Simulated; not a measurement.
# Ni2F4, r2SCAN: a self-consistent calculation at fixed positions

Program: an electronic-structure code (development build), plane waves with its own PAW datasets. The cell is a known structure type with other elements put in, at an estimated volume. It was generated, and needn't be a real material.

## Input

Lengths are in Å, energies in eV and positions fractional. Keys for the starting density, mixing and convergence are left out.

```yaml
crystal:
  lattice:
    - [4.66419118, 0.0, 0.0]
    - [0.0, 4.66419118, 0.0]
    - [0.0, 0.0, 3.06601389]
  atoms:
    - { symbol: Ni, position: [0.0, 0.0, 0.0], spin: 2.0 }
    - { symbol: Ni, position: [0.5, 0.5, 0.5], spin: -2.0 }
    - { symbol: F, position: [0.304, 0.304, 0.0] }
    - { symbol: F, position: [0.696, 0.696, 0.0] }
    - { symbol: F, position: [0.804, 0.196, 0.5] }
    - { symbol: F, position: [0.196, 0.804, 0.5] }
kpoints:
  mp_grid: { grid: [4, 4, 6], shift: [0.5, 0.5, 0.0] }
magnetization:
  spin_polarized: true
scf:
  occupations: { method: fermi_dirac, width: 0.0292 }
hamiltonian:
  pseudopotentials: { kind: paw }
  xc: r2scan
basis:
  ecutwfc: 500
```

## Result

- Free energy: -14931.5359 eV per cell, -2488.5893 eV per atom (its zero depends on the PAW datasets)
- Energy extrapolated to zero smearing: -14931.5359 eV per cell
- Valence electrons: 64
- k-points at the start of the run: 24
- Spin: collinear
- Total spin moment of the cell: about 0.0 μB

Electrons near each atom are the smooth valence density's integral over a sphere (radii in Å: Ni 1.38, F 0.96). The spheres may overlap, only waves up to 11 Å⁻¹ are summed, and the values aren't ionic charges. The spin moments are the program's own, from other spheres that don't overlap.

| Atom | Electrons | Spin moment, μB |
|---|---|---|
| Ni 1 | 17.55 | 1.71 |
| Ni 2 | 17.55 | -1.71 |
| F 3 | 6.76 | -0.04 |
| F 4 | 6.76 | -0.04 |
| F 5 | 6.76 | 0.04 |
| F 6 | 6.76 | 0.04 |

Long-wave Fourier components of the smooth valence density, as its integral over the cell times exp(-iG·r), in electrons:

| h k l | d, Å | Re | Im |
|---|---|---|---|
| 1 1 0 | 3.298 | 30.4 | 0.00 |
| 1 -1 0 | 3.298 | 30.4 | 0.00 |
| 0 1 1 | 2.562 | 18.2 | 0.00 |
| 0 1 -1 | 2.562 | 18.2 | 0.00 |
| 1 0 1 | 2.562 | 18.2 | 0.00 |
| 1 0 -1 | 2.562 | 18.2 | 0.00 |
| 0 2 0 | 2.332 | 9.10 | 0.00 |
| 2 0 0 | 2.332 | 9.10 | 0.00 |
| 1 1 1 | 2.246 | -16.0 | 0.00 |
| 1 1 -1 | 2.246 | -16.0 | 0.00 |
| 1 -1 1 | 2.246 | 16.0 | 0.00 |
| 1 -1 -1 | 2.246 | 16.0 | 0.00 |
| 1 2 0 | 2.086 | 9.91 | 0.00 |
| 1 -2 0 | 2.086 | -9.91 | 0.00 |

This state isn't known to be the ground state.
